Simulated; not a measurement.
# Al2HgS4, a composed functional: a self-consistent calculation at fixed positions

Program: an electronic-structure code (development build), plane waves with its own PAW datasets. The cell is disordered. It was generated, and needn't be a real material.

## Input

Lengths are in Å, energies in eV and positions fractional. Keys for the starting density, mixing and convergence are left out.

```yaml
crystal:
  lattice:
    - [6.433919, -0.379982, 0.699284]
    - [-0.153717, 4.475272, 0.912582]
    - [-0.231981, -0.110289, 5.346312]
  atoms:
    - { symbol: Al, position: [0.752273, 0.104628, 0.66221] }
    - { symbol: Hg, position: [0.220413, 0.345886, 0.065945] }
    - { symbol: Al, position: [0.049778, 0.759046, 0.397305] }
    - { symbol: S, position: [0.711066, 0.052245, 0.179464] }
    - { symbol: S, position: [0.320887, 0.930614, 0.744031] }
    - { symbol: S, position: [0.832271, 0.597832, 0.994516] }
    - { symbol: S, position: [0.464623, 0.588608, 0.420439] }
kpoints:
  mp_grid: { grid: [3, 4, 4], shift: [0.5, 0.5, 0.0] }
magnetization:
  spin_polarized: false
scf:
  occupations: { method: gaussian, width: 0.0114 }
  lower_state_search: "off"
hamiltonian:
  pseudopotentials: { kind: paw }
  xc: { exchange: { b88: 0.48, rpw86: 0.52 }, correlation: pbe }
basis:
  ecutwfc: 420
```

## Result

- Free energy: -18606.5607 eV per cell, -2658.0801 eV per atom (its zero depends on the PAW datasets)
- Energy extrapolated to zero smearing: -18606.5604 eV per cell
- Valence electrons: 50
- k-points at the start of the run: 24
- Spin: not polarised

Electrons near each atom are the smooth valence density's integral over a sphere (radii in Å: Al 1.40, Hg 1.40, S 1.32). The spheres may overlap, only waves up to 11 Å⁻¹ are summed, and the values aren't ionic charges.

| Atom | Electrons |
|---|---|
| Al 1 | 1.65 |
| Hg 2 | 18.48 |
| Al 3 | 1.64 |
| S 4 | 5.12 |
| S 5 | 5.05 |
| S 6 | 5.12 |
| S 7 | 5.02 |

Long-wave Fourier components of the smooth valence density, as its integral over the cell times exp(-iG·r), in electrons:

| h k l | d, Å | Re | Im |
|---|---|---|---|
| 1 0 0 | 6.447 | -0.56 | -12.6 |
| 0 0 1 | 5.247 | 15.6 | -7.94 |
| 0 1 0 | 4.479 | -7.11 | -7.65 |
| 1 0 1 | 4.239 | 5.76 | -9.10 |
| 1 0 -1 | 3.919 | 7.29 | -7.51 |
| 1 -1 0 | 3.830 | 7.82 | 9.88 |
| 0 1 1 | 3.771 | -12.5 | -6.11 |
| 1 1 0 | 3.544 | -11.8 | 4.45 |
| 1 -1 -1 | 3.272 | -1.56 | 11.1 |
| 1 1 1 | 3.238 | -9.19 | 8.58 |
| 2 0 0 | 3.223 | -15.5 | -0.43 |
| 0 1 -1 | 3.131 | -0.99 | -14.4 |
| 1 -1 1 | 2.941 | 13.7 | -0.06 |
| 2 0 1 | 2.850 | -18.3 | 0.09 |

This state isn't known to be the ground state.
